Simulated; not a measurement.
# S6Tl6B2, PBE: a self-consistent calculation at fixed positions

Program: an electronic-structure code (development build), plane waves with its own PAW datasets. The cell is a crystal's, with a point defect. It was generated, and needn't be a real material.

## Input

Lengths are in Å, energies in eV and positions fractional. Keys for the starting density, mixing and convergence are left out.

```yaml
crystal:
  lattice:
    - [5.545075, -0.018663, -0.023236]
    - [-0.03325, 9.919758, 0.053809]
    - [-0.991932, 0.039986, 6.833221]
  atoms:
    - { symbol: S, position: [0.672191, 0.252352, 0.443691] }
    - { symbol: S, position: [0.331091, 0.745815, 0.557358] }
    - { symbol: S, position: [0.749161, 0.551759, 0.328159] }
    - { symbol: Tl, position: [0.279384, 0.064345, 0.671341] }
    - { symbol: Tl, position: [0.286421, 0.439254, 0.677684] }
    - { symbol: Tl, position: [0.749724, 0.945305, 0.326092] }
    - { symbol: B, position: [0.402695, 0.239543, 0.262799] }
    - { symbol: B, position: [0.622484, 0.749544, 0.759832] }
    - { symbol: S, position: [0.228306, 0.084917, 0.162288] }
    - { symbol: S, position: [0.75044, 0.593588, 0.833128] }
    - { symbol: Tl, position: [0.739074, 0.916145, 0.830888] }
    - { symbol: S, position: [0.249067, 0.417658, 0.161397] }
    - { symbol: Tl, position: [0.86251, 0.249472, 0.988636] }
    - { symbol: Tl, position: [0.188925, 0.732868, 0.029359] }
kpoints:
  mp_grid: { grid: [4, 2, 3], shift: [0.0, 0.0, 0.0] }
magnetization:
  spin_polarized: false
scf:
  occupations: { method: fermi_dirac }
  lower_state_search: "off"
hamiltonian:
  pseudopotentials: { kind: paw }
  xc: pbe
basis:
  ecutwfc: 420
```

## Result

- Free energy: -74386.3890 eV per cell, -5313.3135 eV per atom (its zero depends on the PAW datasets)
- Energy extrapolated to zero smearing: -74386.2563 eV per cell
- Valence electrons: 120
- k-points at the start of the run: 14
- Spin: not polarised

Electrons near each atom are the smooth valence density's integral over a sphere (radii in Å: S 1.32, Tl 1.40, B 1.15). The spheres may overlap, only waves up to 11 Å⁻¹ are summed, and the values aren't ionic charges.

| Atom | Electrons |
|---|---|
| S 1 | 5.35 |
| S 2 | 5.20 |
| S 3 | 4.87 |
| Tl 4 | 11.16 |
| Tl 5 | 11.12 |
| Tl 6 | 11.13 |
| B 7 | 2.98 |
| B 8 | 3.53 |
| S 9 | 5.38 |
| S 10 | 5.42 |
| Tl 11 | 11.63 |
| S 12 | 5.17 |
| Tl 13 | 11.19 |
| Tl 14 | 11.14 |

Long-wave Fourier components of the smooth valence density, as the integral over the cell of the density times exp(-iG·r), in electrons:

| h k l | d, Å | Re | Im |
|---|---|---|---|
| 0 1 0 | 9.919 | 10.3 | 0.14 |
| 0 0 1 | 6.829 | 8.06 | 9.66 |
| 0 1 1 | 5.653 | -5.87 | 2.31 |
| 0 1 -1 | 5.597 | 3.48 | 3.11 |
| 1 0 0 | 5.484 | -1.80 | -0.77 |
| 0 2 0 | 4.960 | 3.49 | 5.08 |
| 1 -1 0 | 4.810 | 2.20 | 12.6 |
| 1 1 0 | 4.789 | -2.38 | 9.08 |
| 1 0 -1 | 4.622 | 7.92 | 7.80 |
| 1 -1 -1 | 4.208 | -5.01 | -0.82 |
| 1 1 -1 | 4.171 | 3.60 | 3.81 |
| 0 2 1 | 4.034 | -16.7 | 4.00 |
| 1 0 1 | 3.997 | 21.1 | -1.24 |
| 0 2 -1 | 3.993 | -14.4 | -5.94 |

This state isn't known to be the ground state.
